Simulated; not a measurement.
# Sb3Li, PBEsol: a self-consistent calculation at fixed positions

Program: an electronic-structure code (development build), plane waves with its own PAW datasets. The cell is a known structure type with other elements put in, at an estimated volume, with no exact symmetry. It was generated, and needn't be a real material.

## Input

Lengths are in Å, energies in eV and positions fractional. Keys for the starting density, mixing and convergence are left out.

```yaml
crystal:
  lattice:
    - [-0.00716826, 3.6063056, 3.48762999]
    - [3.44338467, -0.00783681, 3.48829854]
    - [3.42735543, 3.59094589, 0.00819244]
  atoms:
    - { symbol: Sb, position: [0.00577, 0.002717, 0.004135] }
    - { symbol: Li, position: [0.500575, 0.522203, 0.49539] }
    - { symbol: Sb, position: [0.242547, 0.24547, 0.243723] }
    - { symbol: Sb, position: [0.761746, 0.752785, 0.734166] }
kpoints:
  mp_grid: { grid: [5, 5, 5], shift: [0.0, 0.0, 0.5] }
magnetization:
  spin_polarized: false
scf:
  occupations: { method: fermi_dirac }
  lower_state_search: "off"
hamiltonian:
  pseudopotentials: { kind: paw }
  xc: pbesol
basis:
  ecutwfc: 420
```

## Result

- Free energy: -19426.9086 eV per cell, -4856.7272 eV per atom (its zero depends on the PAW datasets)
- Energy extrapolated to zero smearing: -19426.8748 eV per cell
- Valence electrons: 48
- k-points at the start of the run: 63
- Spin: not polarised

Electrons near each atom are the smooth valence density's integral over a sphere (radii in Å: Sb 1.40, Li 1.40). The spheres may overlap, only waves up to 11 Å⁻¹ are summed, and the values aren't ionic charges.

| Atom | Electrons |
|---|---|
| Sb 1 | 13.12 |
| Li 2 | 2.67 |
| Sb 3 | 13.12 |
| Sb 4 | 13.12 |

Long-wave Fourier components of the smooth valence density, as its integral over the cell times exp(-iG·r), in electrons:

| h k l | d, Å | Re | Im |
|---|---|---|---|
| 0 1 0 | 4.058 | 9.26 | 0.12 |
| 1 0 0 | 4.057 | 10.1 | -0.40 |
| 1 1 1 | 4.046 | 7.54 | -0.67 |
| 0 0 1 | 4.034 | 8.05 | -0.38 |
| 1 0 1 | 3.603 | -8.15 | -1.71 |
| 1 1 0 | 3.484 | -7.95 | -0.66 |
| 0 1 1 | 3.439 | -7.88 | -2.13 |
| 2 1 1 | 2.507 | 24.0 | -0.35 |
| 0 1 -1 | 2.502 | 24.0 | -1.17 |
| 1 -1 0 | 2.496 | 24.0 | -0.20 |
| 1 1 2 | 2.479 | 23.7 | 1.01 |
| 1 2 1 | 2.451 | 23.5 | -0.14 |
| 1 0 -1 | 2.444 | 23.4 | -1.33 |
| 2 0 1 | 2.161 | 3.69 | -0.72 |

This state isn't known to be the ground state.
